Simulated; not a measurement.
# Cs2MoCl5Br, r2SCAN: a self-consistent calculation at fixed positions

Program: an electronic-structure code (development build), plane waves with its own PAW datasets. The cell is a crystal's, with a point defect. It was generated, and needn't be a real material.

## Input

Lengths are in Å, energies in eV and positions fractional. Keys for the starting density, mixing and convergence are left out.

```yaml
crystal:
  lattice:
    - [-0.044318, 5.068727, 5.040633]
    - [5.082281, -0.038215, 5.03453]
    - [5.065371, 5.045713, -0.021305]
  atoms:
    - { symbol: Cs, position: [0.249773, 0.22923, 0.274682] }
    - { symbol: Cs, position: [0.689462, 0.731751, 0.7762] }
    - { symbol: Mo, position: [0.01981, 0.973193, 0.983362] }
    - { symbol: Cl, position: [0.240185, 0.806233, 0.226987] }
    - { symbol: Cl, position: [0.223032, 0.814581, 0.726651] }
    - { symbol: Cl, position: [0.770504, 0.259322, 0.763288] }
    - { symbol: Cl, position: [0.841333, 0.158564, 0.231652] }
    - { symbol: Br, position: [0.188789, 0.237806, 0.764102] }
    - { symbol: Cl, position: [0.791127, 0.764694, 0.198084] }
kpoints:
  mp_grid: { grid: [3, 3, 3], shift: [0.5, 0.5, 0.0] }
magnetization:
  spin_polarized: false
scf:
  occupations: { method: fermi_dirac }
  lower_state_search: "off"
hamiltonian:
  pseudopotentials: { kind: paw }
  xc: r2scan
basis:
  ecutwfc: 500
```

## Result

- Free energy: -24561.2813 eV per cell, -2729.0313 eV per atom (its zero depends on the PAW datasets)
- Energy extrapolated to zero smearing: -24561.1154 eV per cell
- Valence electrons: 74
- k-points at the start of the run: 14
- Spin: not polarised

Electrons near each atom are the smooth valence density's integral over a sphere (radii in Å: Cs 1.40, Mo 1.40, Cl 1.28, Br 1.40). The spheres may overlap, only waves up to 11 Å⁻¹ are summed, and the values aren't ionic charges.

| Atom | Electrons |
|---|---|
| Cs 1 | 6.71 |
| Cs 2 | 6.70 |
| Mo 3 | 13.30 |
| Cl 4 | 6.30 |
| Cl 5 | 6.44 |
| Cl 6 | 6.29 |
| Cl 7 | 6.40 |
| Br 8 | 6.42 |
| Cl 9 | 6.36 |

Long-wave Fourier components of the smooth valence density, as its integral over the cell times exp(-iG·r), in electrons:

| h k l | d, Å | Re | Im |
|---|---|---|---|
| 1 0 0 | 5.886 | 18.0 | -2.22 |
| 0 1 0 | 5.877 | 19.7 | 2.25 |
| 0 0 1 | 5.851 | 15.1 | 1.17 |
| 1 1 1 | 5.818 | 17.7 | 2.51 |
| 0 1 1 | 5.096 | 10.8 | 0.58 |
| 1 0 1 | 5.076 | 9.20 | 0.59 |
| 1 1 0 | 5.048 | 11.9 | -7.38 |
| 1 -1 0 | 3.618 | 10.7 | -1.47 |
| 1 0 -1 | 3.596 | 10.1 | 3.48 |
| 0 1 -1 | 3.585 | 8.38 | 5.57 |
| 1 2 1 | 3.577 | 9.24 | -0.39 |
| 1 1 2 | 3.575 | 7.26 | 4.81 |
| 2 1 1 | 3.574 | 8.95 | 1.88 |
| 1 -1 -1 | 3.083 | 7.17 | 0.01 |

This state isn't known to be the ground state.
